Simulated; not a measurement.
# RhF6O2, PBE: a self-consistent calculation at fixed positions

Program: an electronic-structure code (development build), plane waves with its own PAW datasets. The cell is strained, with displaced atoms. It was generated, and needn't be a real material.

## Input

Lengths are in Å, energies in eV and positions fractional. Keys for the starting density, mixing and convergence are left out.

```yaml
crystal:
  lattice:
    - [4.967497, 0.021589, 0.001091]
    - [1.081788, 4.958789, 0.014948]
    - [0.035616, 1.026495, 4.913957]
  atoms:
    - { symbol: Rh, position: [0.011665, 0.974808, 0.994169] }
    - { symbol: F, position: [0.073827, 0.243495, 0.712997] }
    - { symbol: F, position: [0.896177, 0.789617, 0.294382] }
    - { symbol: O, position: [0.528053, 0.583177, 0.553729] }
    - { symbol: O, position: [0.432038, 0.437857, 0.435294] }
    - { symbol: F, position: [0.2229, 0.664507, 0.92216] }
    - { symbol: F, position: [0.757997, 0.314271, 0.082827] }
    - { symbol: F, position: [0.283265, 0.064733, 0.217926] }
    - { symbol: F, position: [0.685632, 0.928288, 0.819491] }
kpoints:
  mp_grid: { grid: [4, 4, 4], shift: [0.5, 0.5, 0.5] }
magnetization:
  spin_polarized: false
scf:
  occupations: { method: cold, width: 0.0907 }
  lower_state_search: "off"
hamiltonian:
  pseudopotentials: { kind: paw }
  xc: pbe
basis:
  ecutwfc: 420
```

## Result

- Free energy: -12373.8740 eV per cell, -1374.8749 eV per atom (its zero depends on the PAW datasets)
- Energy extrapolated to zero smearing: -12373.8711 eV per cell
- Valence electrons: 71
- k-points at the start of the run: 32
- Spin: not polarised

Electrons near each atom are the smooth valence density's integral over a sphere (radii in Å: Rh 1.40, F 0.96, O 0.95). The spheres may overlap, only waves up to 11 Å⁻¹ are summed, and the values aren't ionic charges.

| Atom | Electrons |
|---|---|
| Rh 1 | 17.43 |
| F 2 | 6.66 |
| F 3 | 6.71 |
| O 4 | 5.77 |
| O 5 | 5.77 |
| F 6 | 6.67 |
| F 7 | 6.58 |
| F 8 | 6.60 |
| F 9 | 6.61 |

Long-wave Fourier components of the smooth valence density, as its integral over the cell times exp(-iG·r), in electrons:

| h k l | d, Å | Re | Im |
|---|---|---|---|
| 0 0 1 | 4.911 | 16.1 | -0.44 |
| 0 1 0 | 4.846 | 11.9 | 2.33 |
| 1 0 0 | 4.845 | 12.1 | -1.39 |
| 1 1 0 | 3.881 | 16.0 | 1.76 |
| 0 1 1 | 3.874 | 17.9 | 0.34 |
| 1 0 -1 | 3.516 | 16.8 | 0.29 |
| 1 0 1 | 3.386 | 16.5 | 1.48 |
| 1 1 1 | 3.268 | 13.3 | 1.15 |
| 0 1 -1 | 3.139 | 15.9 | 2.40 |
| 1 -1 0 | 3.102 | 16.4 | 0.70 |
| 1 1 -1 | 2.862 | 9.73 | 2.91 |
| 1 -1 -1 | 2.831 | 11.9 | -0.52 |
| 0 0 2 | 2.455 | 3.08 | 2.99 |
| 1 -1 1 | 2.454 | -24.7 | -4.14 |

This state isn't known to be the ground state.
